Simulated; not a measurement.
# B6Cl, a composed functional: a self-consistent calculation at fixed positions

Program: an electronic-structure code (development build), plane waves with its own PAW datasets. The cell is a known structure type with other elements put in, then strained and with its atoms displaced. It was generated, and needn't be a real material.

## Input

Lengths are in Å, energies in eV and positions fractional. Keys for the starting density, mixing and convergence are left out.

```yaml
crystal:
  lattice:
    - [4.515451, 0.095352, -0.024098]
    - [0.095352, 4.521842, -0.102712]
    - [-0.024098, -0.102712, 4.432429]
  atoms:
    - { symbol: B, position: [0.209642, 0.513367, 0.503979] }
    - { symbol: B, position: [0.506014, 0.214956, 0.505562] }
    - { symbol: B, position: [0.776678, 0.498443, 0.491159] }
    - { symbol: B, position: [0.508676, 0.770356, 0.490207] }
    - { symbol: B, position: [0.504205, 0.508799, 0.233631] }
    - { symbol: B, position: [0.499384, 0.489465, 0.798846] }
    - { symbol: Cl, position: [0.99513, 0.988396, 0.994379] }
kpoints:
  mp_grid: { grid: [4, 4, 4], shift: [0.0, 0.0, 0.0] }
magnetization:
  spin_polarized: false
scf:
  occupations: { method: fermi_dirac }
  lower_state_search: "off"
hamiltonian:
  pseudopotentials: { kind: paw }
  xc: { exchange: pbe, correlation: lyp }
basis:
  ecutwfc: 420
```

## Result

- Free energy: -2010.0005 eV per cell, -287.1429 eV per atom (its zero depends on the PAW datasets)
- Energy extrapolated to zero smearing: -2009.8948 eV per cell
- Valence electrons: 25
- k-points at the start of the run: 36
- Spin: not polarised

Electrons near each atom are the smooth valence density's integral over a sphere (radii in Å: B 1.15, Cl 1.28). The spheres may overlap, only waves up to 11 Å⁻¹ are summed, and the values aren't ionic charges.

| Atom | Electrons |
|---|---|
| B 1 | 2.95 |
| B 2 | 2.99 |
| B 3 | 3.21 |
| B 4 | 3.22 |
| B 5 | 3.37 |
| B 6 | 2.96 |
| Cl 7 | 5.97 |

Long-wave Fourier components of the smooth valence density, as its integral over the cell times exp(-iG·r), in electrons:

| h k l | d, Å | Re | Im |
|---|---|---|---|
| 0 1 0 | 4.515 | -2.47 | 0.55 |
| 1 0 0 | 4.512 | -2.32 | 0.46 |
| 0 0 1 | 4.429 | -2.28 | -0.05 |
| 1 1 0 | 3.261 | 5.84 | 0.30 |
| 0 1 -1 | 3.236 | 5.33 | -0.20 |
| 1 0 -1 | 3.176 | 5.31 | -0.36 |
| 1 0 1 | 3.146 | 5.62 | 0.19 |
| 1 -1 0 | 3.127 | 5.48 | -0.23 |
| 0 1 1 | 3.092 | 5.87 | 0.39 |
| 1 1 -1 | 2.677 | 4.41 | 0.42 |
| 1 -1 1 | 2.585 | 4.02 | -0.10 |
| 1 1 1 | 2.577 | 3.34 | 0.35 |
| 1 -1 -1 | 2.525 | 3.57 | -0.10 |
| 0 2 0 | 2.258 | 3.71 | 0.05 |

This state isn't known to be the ground state.
